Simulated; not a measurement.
# Ag2Al2S4Cu, a composed functional: a self-consistent calculation at fixed positions

Program: an electronic-structure code (development build), plane waves with its own PAW datasets. The cell is a crystal's, with a point defect. It was generated, and needn't be a real material.

## Input

Lengths are in Å, energies in eV and positions fractional. Keys for the starting density, mixing and convergence are left out.

```yaml
crystal:
  lattice:
    - [-0.309273, 6.162416, -0.133482]
    - [5.841032, -0.309273, -0.024465]
    - [2.787918, 3.046811, -5.178701]
  atoms:
    - { symbol: Ag, position: [0.004754, 0.00506, 0.999838] }
    - { symbol: Ag, position: [0.73888, 0.239901, 0.513896] }
    - { symbol: Al, position: [0.495603, 0.495981, 0.009809] }
    - { symbol: Al, position: [0.247391, 0.752723, 0.510167] }
    - { symbol: S, position: [0.356413, 0.431473, 0.759487] }
    - { symbol: S, position: [0.572704, 0.105893, 0.260209] }
    - { symbol: S, position: [0.857093, 0.82032, 0.760078] }
    - { symbol: S, position: [0.181083, 0.633933, 0.249728] }
    - { symbol: Cu, position: [0.657681, 0.782623, 0.553174] }
kpoints:
  mp_grid: { grid: [4, 4, 4], shift: [0.0, 0.0, 0.0] }
magnetization:
  spin_polarized: false
scf:
  occupations: { method: fermi_dirac }
  lower_state_search: "off"
hamiltonian:
  pseudopotentials: { kind: paw }
  xc: { exchange: { slater: 0.12, rpbe: 0.88 }, correlation: pbe }
basis:
  ecutwfc: 420
```

## Result

- Free energy: -26438.6891 eV per cell, -2937.6321 eV per atom (its zero depends on the PAW datasets)
- Energy extrapolated to zero smearing: -26438.6463 eV per cell
- Valence electrons: 87
- k-points at the start of the run: 36
- Spin: not polarised

Electrons near each atom are the smooth valence density's integral over a sphere (radii in Å: Ag 1.40, Al 1.40, S 1.32, Cu 1.40). The spheres may overlap, only waves up to 11 Å⁻¹ are summed, and the values aren't ionic charges.

| Atom | Electrons |
|---|---|
| Ag 1 | 17.99 |
| Ag 2 | 17.97 |
| Al 3 | 2.49 |
| Al 4 | 2.51 |
| S 5 | 5.68 |
| S 6 | 5.51 |
| S 7 | 5.54 |
| S 8 | 5.39 |
| Cu 9 | 19.10 |

Long-wave Fourier components of the smooth valence density, as its integral over the cell times exp(-iG·r), in electrons:

| h k l | d, Å | Re | Im |
|---|---|---|---|
| 1 0 1 | 5.364 | 16.9 | -29.9 |
| 1 0 0 | 5.151 | 1.99 | 26.3 |
| 0 0 1 | 5.096 | -15.8 | 6.93 |
| 0 1 1 | 5.079 | 4.19 | -2.81 |
| 0 1 0 | 5.027 | 17.5 | 4.35 |
| 1 -1 0 | 4.457 | 11.5 | 13.0 |
| 1 1 1 | 4.019 | 16.1 | -1.30 |
| 1 -1 1 | 3.396 | 15.1 | 4.36 |
| 1 -1 -1 | 3.315 | 22.6 | -23.9 |
| 1 1 2 | 3.216 | 13.0 | -8.15 |
| 1 1 0 | 3.098 | 12.3 | 5.67 |
| 2 0 1 | 3.066 | 26.8 | 10.0 |
| 1 0 2 | 3.031 | 16.0 | 27.4 |
| 0 1 2 | 2.949 | 22.8 | -4.64 |

This state isn't known to be the ground state.
